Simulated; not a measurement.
# In2Te4Ag2, r2SCAN: a self-consistent calculation at fixed positions

Program: an electronic-structure code (development build), plane waves with its own PAW datasets. The cell is a crystal's, with a point defect. It was generated, and needn't be a real material.

## Input

Lengths are in Å, energies in eV and positions fractional. Keys for the starting density, mixing and convergence are left out.

```yaml
crystal:
  lattice:
    - [-0.032031, 6.518043, -0.01399]
    - [6.347275, -0.032031, -0.025342]
    - [3.182374, 3.25667, -6.447512]
  atoms:
    - { symbol: In, position: [0.524672, 0.513802, 0.983547] }
    - { symbol: In, position: [0.235572, 0.753217, 0.498795] }
    - { symbol: Te, position: [0.366457, 0.405373, 0.696463] }
    - { symbol: Te, position: [0.584741, 0.052805, 0.275435] }
    - { symbol: Te, position: [0.889217, 0.934566, 0.694207] }
    - { symbol: Ag, position: [0.13673, 0.634198, 0.24401] }
    - { symbol: Te, position: [0.00615, 0.04762, 0.93967] }
    - { symbol: Ag, position: [0.794742, 0.26742, 0.529423] }
kpoints:
  mp_grid: { grid: [3, 3, 3], shift: [0.5, 0.5, 0.5] }
magnetization:
  spin_polarized: false
scf:
  occupations: { method: gaussian, width: 0.0997 }
  lower_state_search: "off"
hamiltonian:
  pseudopotentials: { kind: paw }
  xc: r2scan
basis:
  ecutwfc: 500
```

## Result

- Free energy: -54406.6975 eV per cell, -6800.8372 eV per atom (its zero depends on the PAW datasets)
- Energy extrapolated to zero smearing: -54406.6967 eV per cell
- Valence electrons: 128
- k-points at the start of the run: 14
- Spin: not polarised

Electrons near each atom are the smooth valence density's integral over a sphere (radii in Å: In 1.40, Te 1.40, Ag 1.40). The spheres may overlap, only waves up to 11 Å⁻¹ are summed, and the values aren't ionic charges.

| Atom | Electrons |
|---|---|
| In 1 | 11.35 |
| In 2 | 11.81 |
| Te 3 | 14.27 |
| Te 4 | 14.28 |
| Te 5 | 14.46 |
| Ag 6 | 18.04 |
| Te 7 | 14.14 |
| Ag 8 | 18.31 |

Long-wave Fourier components of the smooth valence density, as its integral over the cell times exp(-iG·r), in electrons:

| h k l | d, Å | Re | Im |
|---|---|---|---|
| 0 0 1 | 6.428 | -15.1 | 4.52 |
| 1 0 1 | 5.823 | -9.76 | 1.45 |
| 1 0 0 | 5.803 | 8.95 | -0.89 |
| 0 1 1 | 5.709 | 14.6 | 7.49 |
| 0 1 0 | 5.673 | 3.21 | -2.85 |
| 1 -1 0 | 4.570 | -7.67 | 13.4 |
| 1 1 1 | 4.525 | 1.09 | 10.8 |
| 1 -1 -1 | 3.729 | 39.9 | -49.2 |
| 1 -1 1 | 3.720 | 30.9 | 45.8 |
| 1 1 2 | 3.715 | 49.6 | -49.8 |
| 1 1 0 | 3.685 | 42.0 | 32.9 |
| 1 0 2 | 3.588 | 4.90 | 11.3 |
| 1 0 -1 | 3.574 | 4.90 | -9.56 |
| 0 1 2 | 3.564 | -5.48 | -2.80 |

This state isn't known to be the ground state.
